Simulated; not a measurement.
# Ir3Tb3Ga9, PBE: a self-consistent calculation at fixed positions

Program: an electronic-structure code (development build), plane waves with its own PAW datasets. The cell is a known structure type with other elements put in, then strained and with its atoms displaced. It was generated, and needn't be a real material.

## Input

Lengths are in Å, energies in eV and positions fractional. Keys for the starting density, mixing and convergence are left out.

```yaml
crystal:
  lattice:
    - [6.378915, -0.008888, 0.024243]
    - [-0.008888, 6.38657, -0.005096]
    - [0.024243, -0.005096, 6.371534]
  atoms:
    - { symbol: Ir, position: [0.012146, 0.502878, 0.527858] }
    - { symbol: Ir, position: [0.503602, 0.992419, 0.510514] }
    - { symbol: Ir, position: [0.489623, 0.530611, 0.988661] }
    - { symbol: Tb, position: [0.508733, 0.939554, 0.97754] }
    - { symbol: Tb, position: [0.009654, 0.526302, 0.983799] }
    - { symbol: Tb, position: [0.039081, 0.986993, 0.479481] }
    - { symbol: Ga, position: [0.030795, 0.012164, 0.997213] }
    - { symbol: Ga, position: [0.250214, 0.3143, 0.295655] }
    - { symbol: Ga, position: [0.721049, 0.301326, 0.288495] }
    - { symbol: Ga, position: [0.760145, 0.702415, 0.291203] }
    - { symbol: Ga, position: [0.306683, 0.697153, 0.297101] }
    - { symbol: Ga, position: [0.289125, 0.742609, 0.674833] }
    - { symbol: Ga, position: [0.696295, 0.701756, 0.674498] }
    - { symbol: Ga, position: [0.719059, 0.289129, 0.749968] }
    - { symbol: Ga, position: [0.302195, 0.293968, 0.733896] }
kpoints:
  mp_grid: { grid: [3, 3, 3], shift: [0.5, 0.0, 0.5] }
magnetization:
  spin_polarized: false
scf:
  occupations: { method: fermi_dirac }
  lower_state_search: "off"
hamiltonian:
  pseudopotentials: { kind: paw }
  xc: pbe
basis:
  ecutwfc: 420
```

## Result

- Free energy: -99676.1870 eV per cell, -6645.0791 eV per atom (its zero depends on the PAW datasets)
- Energy extrapolated to zero smearing: -99675.0207 eV per cell
- Valence electrons: 225
- k-points at the start of the run: 14
- Spin: not polarised

Electrons near each atom are the smooth valence density's integral over a sphere (radii in Å: Ir 1.40, Tb 1.40, Ga 1.40). The spheres may overlap, only waves up to 11 Å⁻¹ are summed, and the values aren't ionic charges.

| Atom | Electrons |
|---|---|
| Ir 1 | 16.23 |
| Ir 2 | 16.08 |
| Ir 3 | 16.16 |
| Tb 4 | 17.14 |
| Tb 5 | 17.07 |
| Tb 6 | 17.13 |
| Ga 7 | 11.86 |
| Ga 8 | 12.26 |
| Ga 9 | 12.00 |
| Ga 10 | 12.32 |
| Ga 11 | 12.45 |
| Ga 12 | 12.72 |
| Ga 13 | 12.48 |
| Ga 14 | 12.16 |
| Ga 15 | 12.23 |

Long-wave Fourier components of the smooth valence density, as its integral over the cell times exp(-iG·r), in electrons:

| h k l | d, Å | Re | Im |
|---|---|---|---|
| 0 1 0 | 6.386 | -13.1 | 14.0 |
| 1 0 0 | 6.379 | -5.57 | -7.62 |
| 0 0 1 | 6.371 | -10.9 | 5.88 |
| 1 0 1 | 4.525 | -11.8 | -4.92 |
| 1 -1 0 | 4.519 | -13.5 | 4.13 |
| 0 1 -1 | 4.514 | -13.4 | -2.70 |
| 0 1 1 | 4.507 | -11.0 | -0.06 |
| 1 1 0 | 4.507 | -12.0 | -10.6 |
| 1 0 -1 | 4.491 | -12.4 | 11.1 |
| 1 -1 1 | 3.698 | 7.21 | -0.79 |
| 1 1 1 | 3.687 | 7.96 | -5.36 |
| 1 -1 -1 | 3.675 | 3.15 | 13.9 |
| 1 1 -1 | 3.672 | 4.15 | 3.10 |
| 0 2 0 | 3.193 | 9.97 | 6.23 |

This state isn't known to be the ground state.
